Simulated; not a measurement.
# N4Co4Sr2C4, a composed functional: a self-consistent calculation at fixed positions

Program: an electronic-structure code (development build), plane waves with its own PAW datasets. The cell is a known structure type with other elements put in, then strained and with its atoms displaced. It was generated, and needn't be a real material.

## Input

Lengths are in Å, energies in eV and positions fractional. Keys for the starting density, mixing and convergence are left out.

```yaml
crystal:
  lattice:
    - [4.715348, 3.108756, 0.011738]
    - [4.751646, -3.162719, 0.113335]
    - [0.073264, 0.12457, -7.747615]
  atoms:
    - { symbol: "N", position: [0.718108, 0.163739, 0.445275] }
    - { symbol: "N", position: [0.839023, 0.27838, 0.051268] }
    - { symbol: "N", position: [0.282417, 0.836746, 0.55267] }
    - { symbol: "N", position: [0.165559, 0.719954, 0.946396] }
    - { symbol: Co, position: [0.242579, 0.34944, 0.327552] }
    - { symbol: Co, position: [0.644044, 0.758975, 0.171823] }
    - { symbol: Co, position: [0.753598, 0.653181, 0.673235] }
    - { symbol: Co, position: [0.351749, 0.242838, 0.824827] }
    - { symbol: Sr, position: [0.101178, 0.896986, 0.24883] }
    - { symbol: Sr, position: [0.902633, 0.096107, 0.750641] }
    - { symbol: C, position: [0.519175, 0.240636, 0.396485] }
    - { symbol: C, position: [0.755997, 0.483363, 0.107011] }
    - { symbol: C, position: [0.479104, 0.765109, 0.604848] }
    - { symbol: C, position: [0.243696, 0.515556, 0.895756] }
kpoints:
  mp_grid: { grid: [4, 4, 3], shift: [0.5, 0.5, 0.0] }
magnetization:
  spin_polarized: false
scf:
  occupations: { method: fermi_dirac }
  lower_state_search: "off"
hamiltonian:
  pseudopotentials: { kind: paw }
  xc: { exchange: r2scan, correlation: pbesol }
basis:
  ecutwfc: 500
```

## Result

- Free energy: -30206.4779 eV per cell, -2157.6056 eV per atom (its zero depends on the PAW datasets)
- Energy extrapolated to zero smearing: -30206.2235 eV per cell
- Valence electrons: 124
- k-points at the start of the run: 24
- Spin: not polarised

Electrons near each atom are the smooth valence density's integral over a sphere (radii in Å: N 1.02, Co 1.39, Sr 1.40, C 1.06). The spheres may overlap, only waves up to 11 Å⁻¹ are summed, and the values aren't ionic charges.

| Atom | Electrons |
|---|---|
| N 1 | 5.56 |
| N 2 | 5.46 |
| N 3 | 5.57 |
| N 4 | 5.51 |
| Co 5 | 17.06 |
| Co 6 | 17.14 |
| Co 7 | 17.09 |
| Co 8 | 17.13 |
| Sr 9 | 8.12 |
| Sr 10 | 8.12 |
| C 11 | 5.42 |
| C 12 | 5.36 |
| C 13 | 5.47 |
| C 14 | 5.42 |

Long-wave Fourier components of the smooth valence density, as its integral over the cell times exp(-iG·r), in electrons:

| h k l | d, Å | Re | Im |
|---|---|---|---|
| 0 0 1 | 7.745 | -0.02 | 0.17 |
| 0 1 0 | 5.255 | -7.30 | 0.36 |
| 1 0 0 | 5.199 | -9.06 | -0.47 |
| 1 1 0 | 4.734 | -21.7 | -0.22 |
| 0 1 -1 | 4.408 | -5.59 | -0.01 |
| 1 0 1 | 4.367 | -1.32 | 0.08 |
| 0 1 1 | 4.291 | 1.01 | 0.48 |
| 1 0 -1 | 4.268 | 5.74 | 0.16 |
| 1 1 -1 | 4.045 | 0.89 | 0.01 |
| 1 1 1 | 4.033 | 0.06 | -0.49 |
| 0 0 2 | 3.872 | -28.1 | -0.14 |
| 0 1 -2 | 3.161 | -42.0 | 0.47 |
| 1 0 2 | 3.143 | 43.1 | 0.95 |
| 1 -1 0 | 3.134 | 29.0 | 0.82 |

This state isn't known to be the ground state.
